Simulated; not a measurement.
# Th2Br8, a composed functional: a self-consistent calculation at fixed positions

Program: an electronic-structure code (development build), plane waves with its own PAW datasets. The cell is strained, with displaced atoms. It was generated, and needn't be a real material.

## Input

Lengths are in Å, energies in eV and positions fractional. Keys for the starting density, mixing and convergence are left out.

```yaml
crystal:
  lattice:
    - [-4.462448, 4.475492, 4.000375]
    - [4.451196, -4.406644, 3.910538]
    - [4.445227, 4.389423, -3.923157]
  atoms:
    - { symbol: Th, position: [0.130579, 0.884349, 0.255012] }
    - { symbol: Th, position: [0.871207, 0.121942, 0.760436] }
    - { symbol: Br, position: [0.355448, 0.78539, 0.546487] }
    - { symbol: Br, position: [0.785194, 0.752819, 0.455032] }
    - { symbol: Br, position: [0.73446, 0.797531, 0.944109] }
    - { symbol: Br, position: [0.800614, 0.358714, 0.084566] }
    - { symbol: Br, position: [0.644725, 0.199375, 0.440916] }
    - { symbol: Br, position: [0.190145, 0.621963, 0.939474] }
    - { symbol: Br, position: [0.277241, 0.196265, 0.025659] }
    - { symbol: Br, position: [0.208368, 0.280146, 0.543439] }
kpoints:
  mp_grid: { grid: [2, 2, 2], shift: [0, 0, 0] }
magnetization:
  spin_polarized: false
scf:
  occupations: { method: fermi_dirac, width: 0.0407 }
hamiltonian:
  pseudopotentials: { kind: paw }
  xc:
    exchange: pbe
    correlation: pbe
    exx: { coeff: 0.137, omega: 0.301 }
basis:
  ecutwfc: 420
```

## Result

The hybrid ran on the mesh above. Its free energy and density were then corrected to a 3×3×3 mesh, by adding the change that a PBE run showed between the two meshes.

- Free energy: -48760.6934 eV per cell, -4876.0693 eV per atom (its zero depends on the PAW datasets)
- Valence electrons: 80
- k-points at the start of the run: 8
- Spin: not polarised

Electrons near each atom are the smooth valence density's integral over a sphere (radii in Å: Th 1.40, Br 1.40). The spheres may overlap, only waves up to 11 Å⁻¹ are summed, and the values aren't ionic charges.

| Atom | Electrons |
|---|---|
| Th 1 | 8.41 |
| Th 2 | 8.48 |
| Br 3 | 6.16 |
| Br 4 | 6.18 |
| Br 5 | 6.15 |
| Br 6 | 6.13 |
| Br 7 | 6.15 |
| Br 8 | 6.15 |
| Br 9 | 6.13 |
| Br 10 | 6.13 |

Long-wave Fourier components of the smooth valence density, as its integral over the cell times exp(-iG·r), in electrons:

| h k l | d, Å | Re | Im |
|---|---|---|---|
| 1 -1 0 | 6.291 | 0.07 | 1.64 |
| 0 0 1 | 6.267 | -0.27 | -0.20 |
| 1 0 0 | 5.953 | 9.72 | 0.16 |
| 1 0 -1 | 5.920 | 10.7 | -0.04 |
| 0 1 0 | 5.903 | 10.3 | -0.46 |
| 0 1 -1 | 5.851 | -9.70 | -1.00 |
| 1 -1 -1 | 4.448 | 17.6 | -2.60 |
| 1 -1 1 | 4.432 | -17.5 | 0.50 |
| 1 1 -1 | 3.955 | 0.82 | 1.23 |
| 2 -1 0 | 3.575 | -0.55 | 0.60 |
| 2 -1 -1 | 3.571 | -2.34 | 0.74 |
| 1 0 1 | 3.562 | 1.89 | 0.26 |
| 0 1 1 | 3.555 | -1.23 | -0.91 |
| 1 -2 0 | 3.542 | 3.24 | -1.89 |

This state isn't known to be the ground state.
